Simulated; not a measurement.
# H2Cl2Er2, r2SCAN +U with spin-orbit coupling: a self-consistent calculation at fixed positions

Program: an electronic-structure code (development build), plane waves with its own PAW datasets. The cell is strained, with displaced atoms. It was generated, and needn't be a real material.

## Input

Lengths are in Å, energies in eV and positions fractional. Keys for the starting density, mixing and convergence are left out.

```yaml
crystal:
  lattice:
    - [1.786853, 3.13902, 0.055415]
    - [-1.936281, 3.225292, -0.042491]
    - [-1.646975, 1.122105, 9.267073]
  atoms:
    - { symbol: H, position: [0.208943, 0.60303, 0.604626] }
    - { symbol: H, position: [0.762281, 0.327007, 0.432775] }
    - { symbol: Cl, position: [0.411528, 0.260935, 0.155608] }
    - { symbol: Cl, position: [0.675946, 0.754826, 0.847776] }
    - { symbol: Er, position: [0.223489, 0.668167, 0.361155], spin: 3, spin_axis: [-0.17375, 0.11838, 0.97765] }
    - { symbol: Er, position: [0.922597, 0.223486, 0.630937], spin: -3, spin_axis: [-0.17375, 0.11838, 0.97765] }
kpoints:
  mp_grid: { grid: [6, 6, 2], shift: [0.0, 0.0, 0.5] }
magnetization:
  noncollinear: true
  spin_orbit: true
scf:
  occupations: { method: fermi_dirac, width: 0.0258 }
hamiltonian:
  pseudopotentials: { kind: paw_fr }
  xc: r2scan
  hubbard:
    projectors: all-electron-ortho-atomic
    sites: [{ species: Er, l: f, u_eff: 2.33 }]
basis:
  ecutwfc: 500
```

## Result

- Free energy: -26361.4006 eV per cell, -4393.5668 eV per atom (its zero depends on the PAW datasets)
- Energy extrapolated to zero smearing: -26361.3995 eV per cell
- Valence electrons: 60
- k-points at the start of the run: 72
- Spin: spinor wavefunctions
- Total spin moment of the cell: about (0.0, 0.0, 0.0) μB

Electrons near each atom are the smooth valence density's integral over a sphere (radii in Å: H 0.66, Cl 1.28, Er 1.40). The spheres may overlap, only waves up to 11 Å⁻¹ are summed, and the values aren't ionic charges. The spin moments are the program's own, under a smooth weight round each atom that overlaps its neighbours', so an atom can show some of a neighbour's spin and they needn't add up to the total.

| Atom | Electrons | Spin moment (x, y, z), μB |
|---|---|---|
| H 1 | 0.73 | 0.02, -0.01, -0.12 |
| H 2 | 0.80 | -0.02, 0.01, 0.09 |
| Cl 3 | 6.23 | 0.00, 0.00, 0.00 |
| Cl 4 | 6.19 | 0.00, 0.00, 0.00 |
| Er 5 | 19.92 | -0.49, 0.34, 2.77 |
| Er 6 | 19.88 | 0.50, -0.34, -2.80 |

Eigenvalues of the Hubbard occupation matrices (spin and orbital together):

- Er 5 4f: 0.01 0.01 0.08 1.00 1.00 1.00 1.00 1.00 1.00 1.00 1.00 1.00 1.00 1.00
- Er 6 4f: 0.01 0.01 0.04 1.00 1.00 1.00 1.00 1.00 1.00 1.00 1.00 1.00 1.00 1.00

Long-wave Fourier components of the smooth valence density, as its integral over the cell times exp(-iG·r), in electrons:

| h k l | d, Å | Re | Im |
|---|---|---|---|
| 0 0 1 | 9.304 | -21.6 | -0.54 |
| 0 0 2 | 4.652 | -7.07 | -0.26 |
| 0 1 1 | 3.238 | 17.6 | 9.59 |
| 0 1 0 | 3.220 | -5.97 | -1.96 |
| 1 1 0 | 3.157 | 16.2 | -0.37 |
| 1 0 0 | 3.142 | 10.8 | -6.25 |
| 1 1 1 | 3.104 | 1.99 | -0.88 |
| 0 0 3 | 3.101 | 16.8 | 1.97 |
| 1 0 -1 | 3.038 | 6.40 | -3.66 |
| 1 0 1 | 2.919 | -31.2 | 13.6 |
| 0 1 2 | 2.918 | -30.5 | -9.78 |
| 1 1 -1 | 2.887 | -34.0 | 5.92 |
| 0 1 -1 | 2.880 | -9.87 | -5.19 |
| 1 1 2 | 2.770 | -15.0 | -0.36 |

This state isn't known to be the ground state. An open f shell has many self-consistent states, and a run often ends in a higher one.
